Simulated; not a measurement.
# P8Pb8, a composed functional: a self-consistent calculation at fixed positions

Program: an electronic-structure code (development build), plane waves with its own PAW datasets. The cell is a slab in vacuum. It was generated, and needn't be a real material.

## Input

Lengths are in Å, energies in eV and positions fractional. Keys for the starting density, mixing and convergence are left out.

```yaml
crystal:
  lattice:
    - [12.815606, 0.0, 0.0]
    - [-0.190317, 6.903666, 0.0]
    - [0.0, 0.0, 18.034082]
  atoms:
    - { symbol: P, position: [0.402113, 0.292406, 0.137427] }
    - { symbol: P, position: [0.090038, 0.779031, 0.051448] }
    - { symbol: P, position: [0.549615, 0.752934, 0.252371] }
    - { symbol: P, position: [0.872526, 0.252894, 0.337974] }
    - { symbol: Pb, position: [0.347586, 0.79869, 0.089378] }
    - { symbol: Pb, position: [0.127767, 0.308262, 0.101075] }
    - { symbol: Pb, position: [0.607169, 0.229174, 0.292219] }
    - { symbol: Pb, position: [0.82456, 0.749237, 0.29329] }
    - { symbol: Pb, position: [0.314105, 0.391946, 0.327577] }
    - { symbol: Pb, position: [0.099236, 0.890431, 0.252918] }
    - { symbol: Pb, position: [0.637093, 0.627923, 0.061544] }
    - { symbol: Pb, position: [0.846375, 0.127543, 0.143447] }
    - { symbol: P, position: [0.583096, 0.119558, 0.086455] }
    - { symbol: P, position: [0.882518, 0.631111, 0.092611] }
    - { symbol: P, position: [0.376872, 0.877408, 0.29315] }
    - { symbol: P, position: [0.054968, 0.398001, 0.289722] }
kpoints:
  mp_grid: { grid: [2, 3, 1], shift: [0.5, 0.5, 0.0] }
magnetization:
  spin_polarized: false
scf:
  occupations: { method: fermi_dirac }
  lower_state_search: "off"
hamiltonian:
  pseudopotentials: { kind: paw }
  xc: { exchange: { b88: 0.29, rpw86: 0.71 }, correlation: pbe }
basis:
  ecutwfc: 420
```

## Result

- Free energy: -101941.8072 eV per cell, -6371.3629 eV per atom (its zero depends on the PAW datasets)
- Energy extrapolated to zero smearing: -101941.5654 eV per cell
- Valence electrons: 152
- k-points at the start of the run: 3
- Spin: not polarised

Electrons near each atom are the smooth valence density's integral over a sphere (radii in Å: P 1.39, Pb 1.40). The spheres may overlap, only waves up to 11 Å⁻¹ are summed, and the values aren't ionic charges.

| Atom | Electrons |
|---|---|
| P 1 | 3.86 |
| P 2 | 3.87 |
| P 3 | 3.94 |
| P 4 | 3.91 |
| Pb 5 | 11.73 |
| Pb 6 | 11.75 |
| Pb 7 | 11.73 |
| Pb 8 | 11.76 |
| Pb 9 | 11.74 |
| Pb 10 | 11.75 |
| Pb 11 | 11.75 |
| Pb 12 | 11.75 |
| P 13 | 3.88 |
| P 14 | 3.88 |
| P 15 | 3.96 |
| P 16 | 3.93 |

Long-wave Fourier components of the smooth valence density, as its integral over the cell times exp(-iG·r), in electrons:

| h k l | d, Å | Re | Im |
|---|---|---|---|
| 0 0 1 | 18.034 | 40.8 | -112 |
| 1 0 0 | 12.811 | 1.23 | 0.99 |
| 1 0 1 | 10.444 | 1.30 | -3.75 |
| 1 0 -1 | 10.444 | -1.60 | 3.16 |
| 0 0 2 | 9.017 | -34.1 | -27.8 |
| 1 0 2 | 7.374 | -7.66 | -7.21 |
| 1 0 -2 | 7.374 | -5.83 | 0.76 |
| 0 1 0 | 6.904 | 0.34 | 1.14 |
| 0 1 1 | 6.447 | -2.30 | 5.45 |
| 0 1 -1 | 6.447 | 4.64 | 14.0 |
| 2 0 0 | 6.405 | -7.09 | -2.06 |
| 1 -1 0 | 6.149 | 8.07 | 4.32 |
| 2 0 1 | 6.036 | 2.91 | -5.51 |
| 2 0 -1 | 6.036 | -1.41 | -15.1 |

This state isn't known to be the ground state.
